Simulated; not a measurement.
# Rh7Sn4Lu4, r2SCAN: a self-consistent calculation at fixed positions

Program: an electronic-structure code (development build), plane waves with its own PAW datasets. The system is an isolated atom, molecule or cluster in a periodic box.

## Input

Lengths are in Å, energies in eV and positions fractional. Keys for the starting density, mixing and convergence are left out.

```yaml
crystal:
  lattice:
    - [12.379299, 0.0, 0.0]
    - [0.0, 13.083466, 0.0]
    - [0.0, 0.0, 13.015813]
  atoms:
    - { symbol: Rh, position: [0.429469334, 0.491847204, 0.276444564] }
    - { symbol: Sn, position: [0.334482948, 0.425037197, 0.427729629] }
    - { symbol: Sn, position: [0.480772558, 0.641147178, 0.374635293] }
    - { symbol: Rh, position: [0.363157289, 0.283047249, 0.551683243] }
    - { symbol: Rh, position: [0.572628316, 0.512171901, 0.723555436] }
    - { symbol: Rh, position: [0.498614293, 0.500437908, 0.498384464] }
    - { symbol: Rh, position: [0.708293867, 0.392051487, 0.56732529] }
    - { symbol: Lu, position: [0.568288786, 0.275015093, 0.366554304] }
    - { symbol: Sn, position: [0.523596606, 0.360545489, 0.623396943] }
    - { symbol: Rh, position: [0.639243096, 0.716403957, 0.450532797] }
    - { symbol: Lu, position: [0.709341309, 0.49272614, 0.31587612] }
    - { symbol: Sn, position: [0.664486667, 0.575248875, 0.571159208] }
    - { symbol: Rh, position: [0.290658691, 0.606419006, 0.432339613] }
    - { symbol: Lu, position: [0.292803083, 0.506642171, 0.682078356] }
    - { symbol: Lu, position: [0.431771676, 0.724984907, 0.63163218] }
kpoints:
  mp_grid: { grid: [1, 1, 1], shift: [0.0, 0.0, 0.0] }
magnetization:
  spin_polarized: false
scf:
  occupations: { method: gaussian, width: 0.0207 }
  lower_state_search: "off"
hamiltonian:
  pseudopotentials: { kind: paw }
  xc: r2scan
basis:
  ecutwfc: 500
```

## Result

- Free energy: -128015.3174 eV per cell, -8534.3545 eV per atom (its zero depends on the PAW datasets)
- Energy extrapolated to zero smearing: -128015.3051 eV per cell
- Valence electrons: 275
- k-points at the start of the run: 1
- Spin: not polarised

Electrons near each atom are the smooth valence density's integral over a sphere (radii in Å: Rh 1.40, Sn 1.40, Lu 1.40). The spheres may overlap, only waves up to 11 Å⁻¹ are summed, and the values aren't ionic charges.

| Atom | Electrons |
|---|---|
| Rh 1 | 16.22 |
| Sn 2 | 12.64 |
| Sn 3 | 12.66 |
| Rh 4 | 16.22 |
| Rh 5 | 16.21 |
| Rh 6 | 16.66 |
| Rh 7 | 16.21 |
| Lu 8 | 22.54 |
| Sn 9 | 12.67 |
| Rh 10 | 16.26 |
| Lu 11 | 22.53 |
| Sn 12 | 12.65 |
| Rh 13 | 16.18 |
| Lu 14 | 22.54 |
| Lu 15 | 22.54 |

Long-wave Fourier components of the smooth valence density, as its integral over the cell times exp(-iG·r), in electrons:

| h k l | d, Å | Re | Im |
|---|---|---|---|
| 0 1 0 | 13.084 | -180 | 0.34 |
| 0 0 1 | 13.016 | -180 | -0.50 |
| 1 0 0 | 12.379 | -173 | 0.60 |
| 0 1 1 | 9.227 | 96.9 | 0.22 |
| 0 1 -1 | 9.227 | 119 | -0.68 |
| 1 1 0 | 8.992 | 111 | -0.55 |
| 1 -1 0 | 8.992 | 95.0 | 0.02 |
| 1 0 1 | 8.970 | 137 | 0.06 |
| 1 0 -1 | 8.970 | 87.7 | -0.13 |
| 1 1 1 | 7.398 | -60.2 | -0.37 |
| 1 1 -1 | 7.398 | -64.5 | 0.18 |
| 1 -1 1 | 7.398 | -84.1 | -0.11 |
| 1 -1 -1 | 7.398 | -35.4 | -0.51 |
| 0 2 0 | 6.542 | 36.1 | -0.68 |

This state isn't known to be the ground state.
